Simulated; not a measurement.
# LuSi2Ru2, PBE0 with spin-orbit coupling: a self-consistent calculation at fixed positions

Program: an electronic-structure code (development build), plane waves with its own PAW datasets. The cell matches entry 1538190 of the Crystallography Open Database, at 1.042 times its volume per atom.

## Input

Lengths are in Å, energies in eV and positions fractional. Keys for the starting density, mixing and convergence are left out.

```yaml
crystal:
  lattice:
    - [0.0, 4.192776, 0.0]
    - [4.192776, 0.0, 0.0]
    - [2.096388, 2.096388, -4.773431]
  atoms:
    - { symbol: Lu, position: [0.0, 0.0, 0.0] }
    - { symbol: Si, position: [0.378, 0.378, 0.244] }
    - { symbol: Si, position: [0.622, 0.622, 0.756] }
    - { symbol: Ru, position: [0.75, 0.25, 0.5] }
    - { symbol: Ru, position: [0.25, 0.75, 0.5] }
kpoints:
  mp_grid: { grid: [3, 3, 2], shift: [0, 0, 0] }
magnetization:
  noncollinear: true
  spin_orbit: true
scf:
  occupations: { method: fermi_dirac }
hamiltonian:
  pseudopotentials: { kind: paw_fr }
  xc: pbe0
basis:
  ecutwfc: 420
```

## Result

The hybrid ran on the mesh above. Its free energy and density were then corrected to a 5×5×4 mesh, by adding the change that a PBE run showed between the two meshes.

- Free energy: -27766.6072 eV per cell, -5553.3214 eV per atom (its zero depends on the PAW datasets)
- Valence electrons: 65
- k-points at the start of the run: 8
- Spin: spinor wavefunctions, with every site's spin moment under 0.01 μB

Electrons near each atom are the smooth valence density's integral over a sphere (radii in Å: Lu 1.40, Si 1.40, Ru 1.40). The spheres may overlap, only waves up to 11 Å⁻¹ are summed, and the values aren't ionic charges.

| Atom | Electrons |
|---|---|
| Lu 1 | 22.73 |
| Si 2 | 3.90 |
| Si 3 | 3.90 |
| Ru 4 | 15.39 |
| Ru 5 | 15.39 |

Long-wave Fourier components of the smooth valence density, as its integral over the cell times exp(-iG·r), in electrons:

| h k l | d, Å | Re | Im |
|---|---|---|---|
| 0 0 1 | 4.773 | -4.94 | 0.00 |
| 0 1 0 | 3.839 | 16.7 | 0.00 |
| 0 1 1 | 3.839 | 16.7 | 0.00 |
| 1 0 0 | 3.839 | 16.7 | 0.00 |
| 1 0 1 | 3.839 | 16.7 | 0.00 |
| 1 1 1 | 2.965 | -0.06 | 0.00 |
| 1 -1 0 | 2.965 | -0.06 | 0.00 |
| 0 1 2 | 2.535 | 16.1 | 0.00 |
| 0 1 -1 | 2.535 | 16.1 | 0.00 |
| 1 0 2 | 2.535 | 16.1 | 0.00 |
| 1 0 -1 | 2.535 | 16.1 | 0.00 |
| 1 1 0 | 2.518 | 31.3 | 0.00 |
| 1 1 2 | 2.518 | 31.3 | 0.00 |
| 1 -1 1 | 2.518 | 31.4 | 0.00 |

This state isn't known to be the ground state.
